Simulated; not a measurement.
# Ba2S6Ta2, a composed functional: a self-consistent calculation at fixed positions

Program: an electronic-structure code (development build), plane waves with its own PAW datasets. The cell is strained, with displaced atoms. It was generated, and needn't be a real material.

## Input

Lengths are in Å, energies in eV and positions fractional. Keys for the starting density, mixing and convergence are left out.

```yaml
crystal:
  lattice:
    - [6.868808, -0.018085, -0.007834]
    - [-3.450067, 5.947034, -0.003995]
    - [-0.006573, -0.007665, 5.745917]
  atoms:
    - { symbol: Ba, position: [0.342451, 0.68727, 0.761027] }
    - { symbol: Ba, position: [0.672934, 0.32245, 0.2464] }
    - { symbol: S, position: [0.174366, 0.343004, 0.261913] }
    - { symbol: S, position: [0.826314, 0.170296, 0.768282] }
    - { symbol: S, position: [0.670386, 0.827995, 0.242442] }
    - { symbol: S, position: [0.823865, 0.652111, 0.748272] }
    - { symbol: S, position: [0.154024, 0.825157, 0.252941] }
    - { symbol: S, position: [0.34003, 0.170234, 0.73751] }
    - { symbol: Ta, position: [0.011677, 0.990697, 0.98981] }
    - { symbol: Ta, position: [0.996893, 0.999613, 0.492457] }
kpoints:
  mp_grid: { grid: [3, 3, 3], shift: [0.5, 0.0, 0.0] }
magnetization:
  spin_polarized: false
scf:
  occupations: { method: fermi_dirac, width: 0.0779 }
  lower_state_search: "off"
hamiltonian:
  pseudopotentials: { kind: paw }
  xc: { exchange: pbe, correlation: lyp }
basis:
  ecutwfc: 420
```

## Result

- Free energy: -37162.9222 eV per cell, -3716.2922 eV per atom (its zero depends on the PAW datasets)
- Energy extrapolated to zero smearing: -37162.9016 eV per cell
- Valence electrons: 82
- k-points at the start of the run: 14
- Spin: not polarised

Electrons near each atom are the smooth valence density's integral over a sphere (radii in Å: Ba 1.40, S 1.32, Ta 1.40). The spheres may overlap, only waves up to 11 Å⁻¹ are summed, and the values aren't ionic charges.

| Atom | Electrons |
|---|---|
| Ba 1 | 7.30 |
| Ba 2 | 7.30 |
| S 3 | 5.45 |
| S 4 | 5.44 |
| S 5 | 5.51 |
| S 6 | 5.47 |
| S 7 | 5.57 |
| S 8 | 5.50 |
| Ta 9 | 11.36 |
| Ta 10 | 11.37 |

Long-wave Fourier components of the smooth valence density, as its integral over the cell times exp(-iG·r), in electrons:

| h k l | d, Å | Re | Im |
|---|---|---|---|
| 1 -1 0 | 5.960 | 17.6 | -1.51 |
| 0 1 0 | 5.938 | 19.0 | 0.80 |
| 1 0 0 | 5.932 | 18.4 | 0.33 |
| 0 0 1 | 5.746 | 0.54 | 0.14 |
| 1 -1 -1 | 4.138 | 0.79 | -0.07 |
| 1 -1 1 | 4.135 | -2.40 | -0.79 |
| 0 1 -1 | 4.135 | 2.38 | 0.42 |
| 1 0 -1 | 4.134 | -2.33 | 1.10 |
| 0 1 1 | 4.124 | -2.16 | 1.41 |
| 1 0 1 | 4.120 | 1.92 | -0.84 |
| 1 -2 0 | 3.438 | 16.7 | -1.59 |
| 2 -1 0 | 3.434 | 16.7 | -2.14 |
| 1 1 0 | 3.422 | 16.8 | -0.07 |
| 2 -2 0 | 2.980 | 2.72 | -1.45 |

This state isn't known to be the ground state.
